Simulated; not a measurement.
# Ca2C2O6, Hartree-Fock: a self-consistent calculation at fixed positions

Program: an electronic-structure code (development build), plane waves with its own PAW datasets. The cell matches entry 9014611 of the Crystallography Open Database, at 0.992 times its volume per atom.

## Input

Lengths are in Å, energies in eV and positions fractional. Keys for the starting density, mixing and convergence are left out.

```yaml
crystal:
  lattice:
    - [2.482297, 4.299464, 0.0]
    - [-2.482297, 4.299464, 0.0]
    - [0.0, -2.866309, 5.755209]
  atoms:
    - { symbol: Ca, position: [0.0, 0.0, 0.0] }
    - { symbol: Ca, position: [0.5, 0.5, 0.5] }
    - { symbol: C, position: [0.25, 0.25, 0.75] }
    - { symbol: C, position: [0.75, 0.75, 0.25] }
    - { symbol: O, position: [0.5023, 0.9977, 0.75] }
    - { symbol: O, position: [0.25, 0.5023, 0.75] }
    - { symbol: O, position: [0.9977, 0.25, 0.75] }
    - { symbol: O, position: [0.4977, 0.0023, 0.25] }
    - { symbol: O, position: [0.75, 0.4977, 0.25] }
    - { symbol: O, position: [0.0023, 0.75, 0.25] }
kpoints:
  mp_grid: { grid: [3, 3, 2], shift: [0, 0, 0] }
magnetization:
  spin_polarized: false
scf:
  occupations: { method: fermi_dirac }
hamiltonian:
  pseudopotentials: { kind: paw }
  xc: hf
basis:
  ecutwfc: 420
```

## Result

The hybrid ran on the mesh above. Its free energy and density were then corrected to a 4×4×3 mesh, by adding the change that a PBE run showed between the two meshes.

- Free energy: -7456.3747 eV per cell, -745.6375 eV per atom (its zero depends on the PAW datasets)
- Valence electrons: 64
- k-points at the start of the run: 8
- Spin: not polarised

Electrons near each atom are the smooth valence density's integral over a sphere (radii in Å: Ca 1.40, C 1.06, O 0.95). The spheres may overlap, only waves up to 11 Å⁻¹ are summed, and the values aren't ionic charges.

| Atom | Electrons |
|---|---|
| Ca 1 | 8.40 |
| Ca 2 | 8.40 |
| C 3 | 6.32 |
| C 4 | 6.32 |
| O 5 | 6.15 |
| O 6 | 6.15 |
| O 7 | 6.15 |
| O 8 | 6.15 |
| O 9 | 6.15 |
| O 10 | 6.15 |

Long-wave Fourier components of the smooth valence density, as its integral over the cell times exp(-iG·r), in electrons:

| h k l | d, Å | Re | Im |
|---|---|---|---|
| 1 0 -1 | 3.849 | -1.50 | 0.00 |
| 0 1 -1 | 3.849 | -1.50 | 0.00 |
| 1 1 0 | 3.849 | -1.50 | 0.00 |
| 1 0 1 | 3.046 | 24.1 | 0.00 |
| 1 1 -2 | 3.046 | 24.1 | 0.00 |
| 0 1 1 | 3.046 | 24.1 | 0.00 |
| 0 0 2 | 2.878 | -19.8 | 0.00 |
| 1 -1 0 | 2.482 | 4.02 | 0.00 |
| 2 1 -1 | 2.482 | 4.02 | 0.00 |
| 1 2 -1 | 2.482 | 4.02 | 0.00 |
| 2 1 0 | 2.279 | 14.8 | 0.00 |
| 1 2 0 | 2.279 | -14.8 | 0.00 |
| 1 -1 1 | 2.279 | -14.8 | 0.00 |
| 1 -1 -1 | 2.279 | 14.8 | 0.00 |

This state isn't known to be the ground state.
